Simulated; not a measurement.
# Ag2Si2Ho2, a composed functional: a self-consistent calculation at fixed positions

Program: an electronic-structure code (development build), plane waves with its own PAW datasets. The cell is a known structure type with other elements put in, then strained and with its atoms displaced. It was generated, and needn't be a real material.

## Input

Lengths are in Å, energies in eV and positions fractional. Keys for the starting density, mixing and convergence are left out.

```yaml
crystal:
  lattice:
    - [4.412181, -0.000138, 0.002282]
    - [-2.20621, 3.820216, -0.003327]
    - [0.004058, -0.004487, 7.848771]
  atoms:
    - { symbol: Ag, position: [0.337162, 0.641208, 0.232607] }
    - { symbol: Ag, position: [0.651814, 0.307934, 0.742797] }
    - { symbol: Si, position: [0.313534, 0.699867, 0.752267] }
    - { symbol: Si, position: [0.667412, 0.321861, 0.246511] }
    - { symbol: Ho, position: [0.99725, 0.980665, 0.997871] }
    - { symbol: Ho, position: [0.990379, 0.991412, 0.489825] }
kpoints:
  mp_grid: { grid: [5, 5, 3], shift: [0.0, 0.0, 0.0] }
magnetization:
  spin_polarized: false
scf:
  occupations: { method: fermi_dirac }
  lower_state_search: "off"
hamiltonian:
  pseudopotentials: { kind: paw }
  xc:
    exchange: { pbe: { weight: 1.0, kappa: 0.686, mu: 0.1993 } }
    correlation: pbe
basis:
  ecutwfc: 420
```

## Result

- Free energy: -38987.7452 eV per cell, -6497.9575 eV per atom (its zero depends on the PAW datasets)
- Energy extrapolated to zero smearing: -38987.0337 eV per cell
- Valence electrons: 88
- k-points at the start of the run: 38
- Spin: not polarised

Electrons near each atom are the smooth valence density's integral over a sphere (radii in Å: Ag 1.40, Si 1.40, Ho 1.40). The spheres may overlap, only waves up to 11 Å⁻¹ are summed, and the values aren't ionic charges.

| Atom | Electrons |
|---|---|
| Ag 1 | 18.25 |
| Ag 2 | 18.27 |
| Si 3 | 3.35 |
| Si 4 | 3.31 |
| Ho 5 | 18.88 |
| Ho 6 | 18.86 |

Long-wave Fourier components of the smooth valence density, as the integral over the cell of the density times exp(-iG·r), in electrons:

| h k l | d, Å | Re | Im |
|---|---|---|---|
| 0 0 1 | 7.849 | 1.30 | -0.89 |
| 0 0 2 | 3.924 | -1.48 | -2.12 |
| 1 -1 0 | 3.821 | 15.6 | -0.23 |
| 1 0 0 | 3.821 | 13.5 | 0.55 |
| 0 1 0 | 3.820 | 15.3 | 0.51 |
| 1 -1 1 | 3.438 | 21.9 | -3.86 |
| 0 1 -1 | 3.436 | -21.5 | -0.48 |
| 1 0 1 | 3.436 | -20.5 | -3.84 |
| 1 0 -1 | 3.435 | 19.7 | -1.02 |
| 1 -1 -1 | 3.433 | -22.4 | 4.45 |
| 0 1 1 | 3.433 | 19.9 | 5.97 |
| 1 -1 2 | 2.740 | 38.0 | 1.18 |
| 0 1 -2 | 2.739 | 36.3 | 0.28 |
| 1 0 2 | 2.738 | 37.3 | 5.17 |

This state isn't known to be the ground state. Spin polarisation was switched off, and a magnetic state may lie much lower.
